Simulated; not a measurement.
# Cd3Y, a composed functional: a self-consistent calculation at fixed positions

Program: an electronic-structure code (development build), plane waves with its own PAW datasets. The cell is strained, with displaced atoms. It was generated, and needn't be a real material.

## Input

Lengths are in Å, energies in eV and positions fractional. Keys for the starting density, mixing and convergence are left out.

```yaml
crystal:
  lattice:
    - [-0.009811, 3.738756, 3.753458]
    - [3.74065, -0.008295, 3.751942]
    - [3.746248, 3.742838, -0.013893]
  atoms:
    - { symbol: Cd, position: [0.287536, 0.24171, 0.182466] }
    - { symbol: Cd, position: [0.720583, 0.771951, 0.796859] }
    - { symbol: "Y", position: [0.948632, 0.079771, 0.963242] }
    - { symbol: Cd, position: [0.419638, 0.576463, 0.50799] }
kpoints:
  mp_grid: { grid: [4, 4, 4], shift: [0.5, 0.5, 0.0] }
magnetization:
  spin_polarized: false
scf:
  occupations: { method: fermi_dirac }
  lower_state_search: "off"
hamiltonian:
  pseudopotentials: { kind: paw }
  xc: { exchange: { b88: 0.57, pbe: 0.43 }, correlation: lyp }
basis:
  ecutwfc: 420
```

## Result

- Free energy: -28641.6391 eV per cell, -7160.4098 eV per atom (its zero depends on the PAW datasets)
- Energy extrapolated to zero smearing: -28641.6086 eV per cell
- Valence electrons: 71
- k-points at the start of the run: 32
- Spin: not polarised

Electrons near each atom are the smooth valence density's integral over a sphere (radii in Å: Cd 1.40, Y 1.40). The spheres may overlap, only waves up to 11 Å⁻¹ are summed, and the values aren't ionic charges.

| Atom | Electrons |
|---|---|
| Cd 1 | 18.81 |
| Cd 2 | 18.79 |
| Y 3 | 8.83 |
| Cd 4 | 18.69 |

Long-wave Fourier components of the smooth valence density, as the integral over the cell of the density times exp(-iG·r), in electrons:

| h k l | d, Å | Re | Im |
|---|---|---|---|
| 0 0 1 | 4.340 | 2.22 | 3.25 |
| 1 0 0 | 4.334 | -14.2 | -5.36 |
| 0 1 0 | 4.332 | -5.02 | 3.87 |
| 1 1 1 | 4.319 | -16.9 | 0.83 |
| 1 1 0 | 3.760 | -8.70 | 1.30 |
| 0 1 1 | 3.748 | -8.09 | -10.1 |
| 1 0 1 | 3.745 | -11.0 | 8.98 |
| 1 0 -1 | 2.660 | 35.5 | 5.03 |
| 0 1 -1 | 2.658 | 38.1 | -10.7 |
| 1 -1 0 | 2.651 | 33.1 | 13.9 |
| 1 2 1 | 2.649 | 37.8 | -8.93 |
| 2 1 1 | 2.649 | 39.4 | 6.54 |
| 1 1 2 | 2.648 | 36.6 | 1.55 |
| 1 1 -1 | 2.270 | -16.9 | -0.95 |

This state isn't known to be the ground state.
